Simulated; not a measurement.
# Cd2As4S6Br4, r2SCAN: a self-consistent calculation at fixed positions

Program: an electronic-structure code (development build), plane waves with its own PAW datasets. The cell is a known structure type with other elements put in, then strained and with its atoms displaced. It was generated, and needn't be a real material.

## Input

Lengths are in Å, energies in eV and positions fractional. Keys for the starting density, mixing and convergence are left out.

```yaml
crystal:
  lattice:
    - [-0.020582, 3.756063, 0.092381]
    - [9.777547, -1.931706, -0.22984]
    - [-4.11224, 1.657774, -9.522676]
  atoms:
    - { symbol: Cd, position: [0.322662, 0.154472, 0.453689] }
    - { symbol: Cd, position: [0.685488, 0.871187, 0.542762] }
    - { symbol: As, position: [0.095074, 0.313911, 0.239014] }
    - { symbol: As, position: [0.893073, 0.700458, 0.79912] }
    - { symbol: As, position: [0.681275, 0.330347, 0.909684] }
    - { symbol: As, position: [0.284306, 0.696943, 0.099942] }
    - { symbol: S, position: [0.335272, 0.501176, 0.869665] }
    - { symbol: S, position: [0.588624, 0.501262, 0.145277] }
    - { symbol: S, position: [0.162882, 0.17019, 0.972858] }
    - { symbol: S, position: [0.886415, 0.835888, 0.040769] }
    - { symbol: S, position: [0.436638, 0.10761, 0.218002] }
    - { symbol: S, position: [0.521573, 0.856918, 0.779364] }
    - { symbol: Br, position: [0.281132, 0.083868, 0.65355] }
    - { symbol: Br, position: [0.81919, 0.933643, 0.350462] }
    - { symbol: Br, position: [0.876471, 0.334732, 0.522871] }
    - { symbol: Br, position: [0.115245, 0.657604, 0.47739] }
kpoints:
  mp_grid: { grid: [5, 2, 2], shift: [0.0, 0.5, 0.5] }
magnetization:
  spin_polarized: false
scf:
  occupations: { method: fermi_dirac, width: 0.0246 }
  lower_state_search: "off"
hamiltonian:
  pseudopotentials: { kind: paw }
  xc: r2scan
basis:
  ecutwfc: 500
```

## Result

- Free energy: -52603.2128 eV per cell, -3287.7008 eV per atom (its zero depends on the PAW datasets)
- Energy extrapolated to zero smearing: -52603.2128 eV per cell
- Valence electrons: 164
- k-points at the start of the run: 10
- Spin: not polarised

Electrons near each atom are the smooth valence density's integral over a sphere (radii in Å: Cd 1.40, As 1.40, S 1.32, Br 1.40). The spheres may overlap, only waves up to 11 Å⁻¹ are summed, and the values aren't ionic charges.

| Atom | Electrons |
|---|---|
| Cd 1 | 19.14 |
| Cd 2 | 18.94 |
| As 3 | 13.55 |
| As 4 | 13.80 |
| As 5 | 13.76 |
| As 6 | 13.72 |
| S 7 | 5.24 |
| S 8 | 5.20 |
| S 9 | 5.14 |
| S 10 | 5.26 |
| S 11 | 5.27 |
| S 12 | 5.28 |
| Br 13 | 6.29 |
| Br 14 | 6.39 |
| Br 15 | 6.27 |
| Br 16 | 6.15 |

Long-wave Fourier components of the smooth valence density, as its integral over the cell times exp(-iG·r), in electrons:

| h k l | d, Å | Re | Im |
|---|---|---|---|
| 0 0 1 | 9.636 | -7.89 | -2.45 |
| 0 1 0 | 9.047 | 9.17 | -0.46 |
| 0 1 -1 | 8.353 | -15.3 | 5.65 |
| 0 1 1 | 5.621 | -48.8 | 5.08 |
| 0 1 -2 | 5.131 | -7.01 | 3.11 |
| 0 2 -1 | 4.860 | -3.22 | 0.43 |
| 0 0 2 | 4.818 | 19.9 | 5.00 |
| 0 2 0 | 4.523 | -35.5 | 4.47 |
| 0 2 -2 | 4.176 | -6.21 | 3.99 |
| 0 1 2 | 3.711 | 32.6 | -4.96 |
| 1 0 0 | 3.674 | -2.00 | -2.56 |
| 1 -1 1 | 3.649 | 5.53 | -5.09 |
| 1 -1 0 | 3.611 | 7.63 | -2.82 |
| 0 2 1 | 3.605 | -11.7 | 0.57 |

This state isn't known to be the ground state.
